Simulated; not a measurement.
# K3Ag2Sb2, a composed functional: a self-consistent calculation at fixed positions

Program: an electronic-structure code (development build), plane waves with its own PAW datasets. The cell is a crystal's, with a point defect. It was generated, and needn't be a real material.

## Input

Lengths are in Å, energies in eV and positions fractional. Keys for the starting density, mixing and convergence are left out.

```yaml
crystal:
  lattice:
    - [5.281219, 4.188211, -0.061931]
    - [5.277717, -4.183801, -0.09347]
    - [0.093479, -0.023892, -6.478877]
  atoms:
    - { symbol: K, position: [0.681061, 0.939152, 0.744489] }
    - { symbol: K, position: [0.342786, 0.069872, 0.216665] }
    - { symbol: K, position: [0.026168, 0.329699, 0.739491] }
    - { symbol: Ag, position: [0.500003, 0.496784, 0.984246] }
    - { symbol: Ag, position: [0.459956, 0.489934, 0.505494] }
    - { symbol: Sb, position: [0.258878, 0.762112, 0.714723] }
    - { symbol: Sb, position: [0.765685, 0.239436, 0.245606] }
kpoints:
  mp_grid: { grid: [3, 3, 3], shift: [0.0, 0.0, 0.5] }
magnetization:
  spin_polarized: false
scf:
  occupations: { method: fermi_dirac }
  lower_state_search: "off"
hamiltonian:
  pseudopotentials: { kind: paw }
  xc: { exchange: r2scan, correlation: pbe }
basis:
  ecutwfc: 500
```

## Result

- Free energy: -32833.4289 eV per cell, -4690.4898 eV per atom (its zero depends on the PAW datasets)
- Energy extrapolated to zero smearing: -32833.3463 eV per cell
- Valence electrons: 95
- k-points at the start of the run: 14
- Spin: not polarised

Electrons near each atom are the smooth valence density's integral over a sphere (radii in Å: K 1.40, Ag 1.40, Sb 1.40). The spheres may overlap, only waves up to 11 Å⁻¹ are summed, and the values aren't ionic charges.

| Atom | Electrons |
|---|---|
| K 1 | 7.82 |
| K 2 | 7.83 |
| K 3 | 7.82 |
| Ag 4 | 18.01 |
| Ag 5 | 18.10 |
| Sb 6 | 13.20 |
| Sb 7 | 13.06 |

Long-wave Fourier components of the smooth valence density, as its integral over the cell times exp(-iG·r), in electrons:

| h k l | d, Å | Re | Im |
|---|---|---|---|
| 1 0 0 | 6.562 | -33.3 | -5.06 |
| 0 1 0 | 6.556 | -22.4 | -8.48 |
| 0 0 1 | 6.477 | -1.83 | 9.65 |
| 1 1 0 | 5.278 | 41.6 | -0.97 |
| 0 1 1 | 4.664 | -21.6 | -7.46 |
| 1 0 1 | 4.638 | 11.7 | 8.97 |
| 1 0 -1 | 4.582 | -14.3 | 2.17 |
| 0 1 -1 | 4.553 | 23.5 | 2.38 |
| 1 -1 0 | 4.186 | 4.40 | 10.1 |
| 1 1 1 | 4.151 | -3.77 | -6.12 |
| 1 1 -1 | 4.034 | -0.43 | -3.04 |
| 1 -1 -1 | 3.528 | 17.0 | -5.16 |
| 1 -1 1 | 3.504 | -12.7 | -3.96 |
| 2 0 0 | 3.281 | 6.02 | 8.44 |

This state isn't known to be the ground state.
